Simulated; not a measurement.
# NaI, HSE06: a self-consistent calculation at fixed positions

Program: an electronic-structure code (development build), plane waves with its own PAW datasets. The cell is a known structure type with other elements put in, at an estimated volume. It was generated, and needn't be a real material.

## Input

Lengths are in Å, energies in eV and positions fractional. Keys for the starting density, mixing and convergence are left out.

```yaml
crystal:
  lattice:
    - [0.0, 3.215768, 3.215768]
    - [3.215768, 0.0, 3.215768]
    - [3.215768, 3.215768, 0.0]
  atoms:
    - { symbol: Na, position: [0.0, 0.0, 0.0] }
    - { symbol: I, position: [0.5, 0.5, 0.5] }
kpoints:
  mp_grid: { grid: [3, 3, 3], shift: [0, 0, 0] }
magnetization:
  spin_polarized: false
scf:
  occupations: { method: fermi_dirac }
hamiltonian:
  pseudopotentials: { kind: paw }
  xc: hse06
basis:
  ecutwfc: 420
```

## Result

The hybrid ran on the mesh above. Its free energy and density were then corrected to a 5×5×5 mesh, by adding the change that a PBE run showed between the two meshes.

- Free energy: -9006.8868 eV per cell, -4503.4434 eV per atom (its zero depends on the PAW datasets)
- Valence electrons: 26
- k-points at the start of the run: 4
- Spin: not polarised

Electrons near each atom are the smooth valence density's integral over a sphere (radii in Å: Na 1.40, I 1.40). The spheres may overlap, only waves up to 11 Å⁻¹ are summed, and the values aren't ionic charges.

| Atom | Electrons |
|---|---|
| Na 1 | 8.19 |
| I 2 | 15.17 |

Long-wave Fourier components of the smooth valence density, as its integral over the cell times exp(-iG·r), in electrons:

| h k l | d, Å | Re | Im |
|---|---|---|---|
| 0 1 0 | 3.713 | -4.79 | 0.00 |
| 1 0 0 | 3.713 | -4.79 | 0.00 |
| 0 0 1 | 3.713 | -4.79 | 0.00 |
| 1 1 1 | 3.713 | -4.79 | 0.00 |
| 0 1 1 | 3.216 | 17.6 | 0.00 |
| 1 0 1 | 3.216 | 17.6 | 0.00 |
| 1 1 0 | 3.216 | 17.6 | 0.00 |
| 1 -1 0 | 2.274 | 13.4 | 0.00 |
| 0 1 -1 | 2.274 | 13.4 | 0.00 |
| 1 0 -1 | 2.274 | 13.4 | 0.00 |
| 1 1 2 | 2.274 | 13.4 | 0.00 |
| 1 2 1 | 2.274 | 13.4 | 0.00 |
| 2 1 1 | 2.274 | 13.4 | 0.00 |
| 1 -1 1 | 1.939 | -0.94 | 0.00 |

This state isn't known to be the ground state.
